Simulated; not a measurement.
# In4Zr4Sn4, a composed functional: a self-consistent calculation at fixed positions

Program: an electronic-structure code (development build), plane waves with its own PAW datasets. The cell is a known structure type with other elements put in, at an estimated volume, with no exact symmetry. It was generated, and needn't be a real material.

## Input

Lengths are in Å, energies in eV and positions fractional. Keys for the starting density, mixing and convergence are left out.

```yaml
crystal:
  lattice:
    - [4.46083623, 0.02183169, -0.01458743]
    - [-2.2115117, 3.81144134, -0.00109298]
    - [-0.05981336, -0.03970706, 18.20780685]
  atoms:
    - { symbol: In, position: [0.339159, 0.658306, 0.163203] }
    - { symbol: In, position: [0.689751, 0.350471, 0.66055] }
    - { symbol: In, position: [0.342152, 0.666433, 0.337659] }
    - { symbol: In, position: [0.663957, 0.330095, 0.840534] }
    - { symbol: Zr, position: [0.995448, 0.993227, 0.998585] }
    - { symbol: Zr, position: [0.994753, 0.000996, 0.500642] }
    - { symbol: Sn, position: [0.335861, 0.658671, 0.615052] }
    - { symbol: Sn, position: [0.673177, 0.346338, 0.117869] }
    - { symbol: Sn, position: [0.344935, 0.669063, 0.8851] }
    - { symbol: Sn, position: [0.665814, 0.334701, 0.383231] }
    - { symbol: Zr, position: [0.006619, 0.005756, 0.250213] }
    - { symbol: Zr, position: [0.002136, 0.005337, 0.751001] }
kpoints:
  mp_grid: { grid: [5, 5, 1], shift: [0.0, 0.5, 0.0] }
magnetization:
  spin_polarized: false
scf:
  occupations: { method: fermi_dirac }
  lower_state_search: "off"
hamiltonian:
  pseudopotentials: { kind: paw }
  xc: { exchange: { slater: 0.86, rpw86: 0.14 }, correlation: pbe }
basis:
  ecutwfc: 420
```

## Result

- Free energy: -61409.0852 eV per cell, -5117.4238 eV per atom (its zero depends on the PAW datasets)
- Energy extrapolated to zero smearing: -61408.9021 eV per cell
- Valence electrons: 156
- k-points at the start of the run: 13
- Spin: not polarised

Electrons near each atom are the smooth valence density's integral over a sphere (radii in Å: In 1.40, Zr 1.40, Sn 1.40). The spheres may overlap, only waves up to 11 Å⁻¹ are summed, and the values aren't ionic charges.

| Atom | Electrons |
|---|---|
| In 1 | 11.75 |
| In 2 | 11.73 |
| In 3 | 11.75 |
| In 4 | 11.74 |
| Zr 5 | 9.69 |
| Zr 6 | 9.69 |
| Sn 7 | 12.37 |
| Sn 8 | 12.37 |
| Sn 9 | 12.38 |
| Sn 10 | 12.37 |
| Zr 11 | 9.93 |
| Zr 12 | 9.90 |

Long-wave Fourier components of the smooth valence density, as its integral over the cell times exp(-iG·r), in electrons:

| h k l | d, Å | Re | Im |
|---|---|---|---|
| 0 0 1 | 18.207 | 0.02 | -0.38 |
| 0 0 2 | 9.104 | -15.6 | 0.38 |
| 0 0 3 | 6.069 | -0.30 | 2.16 |
| 0 0 4 | 4.552 | -32.3 | 0.54 |
| 1 0 0 | 3.869 | -8.10 | 1.62 |
| 1 -1 0 | 3.836 | -5.63 | 1.44 |
| 0 1 0 | 3.822 | -10.2 | 0.22 |
| 1 0 -1 | 3.791 | 3.93 | -1.09 |
| 1 0 1 | 3.779 | -5.18 | 1.08 |
| 1 -1 -1 | 3.756 | -3.25 | 0.03 |
| 1 -1 1 | 3.751 | 4.13 | -1.16 |
| 0 1 -1 | 3.744 | -3.55 | 0.00 |
| 0 1 1 | 3.737 | 4.19 | 0.78 |
| 0 0 5 | 3.642 | 0.26 | 1.14 |

This state isn't known to be the ground state.
